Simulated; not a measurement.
# FeMoRu2, HSE06: a self-consistent calculation at fixed positions

Program: an electronic-structure code (development build), plane waves with its own PAW datasets. The cell is a known structure type with other elements put in, then strained and with its atoms displaced. It was generated, and needn't be a real material.

## Input

Lengths are in Å, energies in eV and positions fractional. Keys for the starting density, mixing and convergence are left out.

```yaml
crystal:
  lattice:
    - [0.147778, 2.927189, 3.01928]
    - [2.931179, 0.084499, 3.082559]
    - [2.866775, 2.926064, 0.148903]
  atoms:
    - { symbol: Fe, position: [0.968349, 0.98821, 0.017948], spin: 4.0 }
    - { symbol: Mo, position: [0.483409, 0.506439, 0.482779], spin: 2.0 }
    - { symbol: Ru, position: [0.22043, 0.272536, 0.233642], spin: 2.0 }
    - { symbol: Ru, position: [0.780569, 0.726328, 0.714889], spin: 2.0 }
kpoints:
  mp_grid: { grid: [3, 3, 3], shift: [0, 0, 0] }
magnetization:
  spin_polarized: true
scf:
  occupations: { method: fermi_dirac, width: 0.0472 }
hamiltonian:
  pseudopotentials: { kind: paw }
  xc: hse06
basis:
  ecutwfc: 420
```

## Result

The hybrid ran on the mesh above. Its free energy and density were then corrected to a 6×5×6 mesh, by adding the change that a PBE run showed between the two meshes.

- Free energy: -21196.0761 eV per cell, -5299.0190 eV per atom (its zero depends on the PAW datasets)
- Valence electrons: 62
- k-points at the start of the run: 14
- Spin: collinear
- Total spin moment of the cell: about 3.8 μB

Electrons near each atom are the smooth valence density's integral over a sphere (radii in Å: Fe 1.40, Mo 1.40, Ru 1.40). The spheres may overlap, only waves up to 11 Å⁻¹ are summed, and the values aren't ionic charges. The spin moments are the program's own, from other spheres that don't overlap.

| Atom | Electrons | Spin moment, μB |
|---|---|---|
| Fe 1 | 16.36 | 3.35 |
| Mo 2 | 13.43 | -0.31 |
| Ru 3 | 15.93 | 0.59 |
| Ru 4 | 15.99 | 0.52 |

Long-wave Fourier components of the smooth valence density, as its integral over the cell times exp(-iG·r), in electrons:

| h k l | d, Å | Re | Im |
|---|---|---|---|
| 1 1 1 | 3.487 | 3.75 | 0.49 |
| 0 1 0 | 3.354 | 0.39 | 1.24 |
| 0 0 1 | 3.259 | 2.31 | -2.45 |
| 1 0 0 | 3.256 | 7.29 | 1.47 |
| 1 1 0 | 2.970 | -0.68 | 3.58 |
| 1 0 1 | 2.883 | 0.02 | -0.42 |
| 0 1 1 | 2.819 | 0.51 | -2.92 |
| 1 2 1 | 2.123 | 25.7 | 4.74 |
| 2 1 1 | 2.098 | 24.7 | 6.28 |
| 1 1 2 | 2.044 | 24.1 | 5.42 |
| 0 1 -1 | 2.040 | 24.4 | -0.94 |
| 1 -1 0 | 1.988 | 23.1 | 1.57 |
| 1 0 -1 | 1.974 | 22.7 | 0.72 |
| 2 2 1 | 1.834 | 3.72 | 2.41 |

This state isn't known to be the ground state.
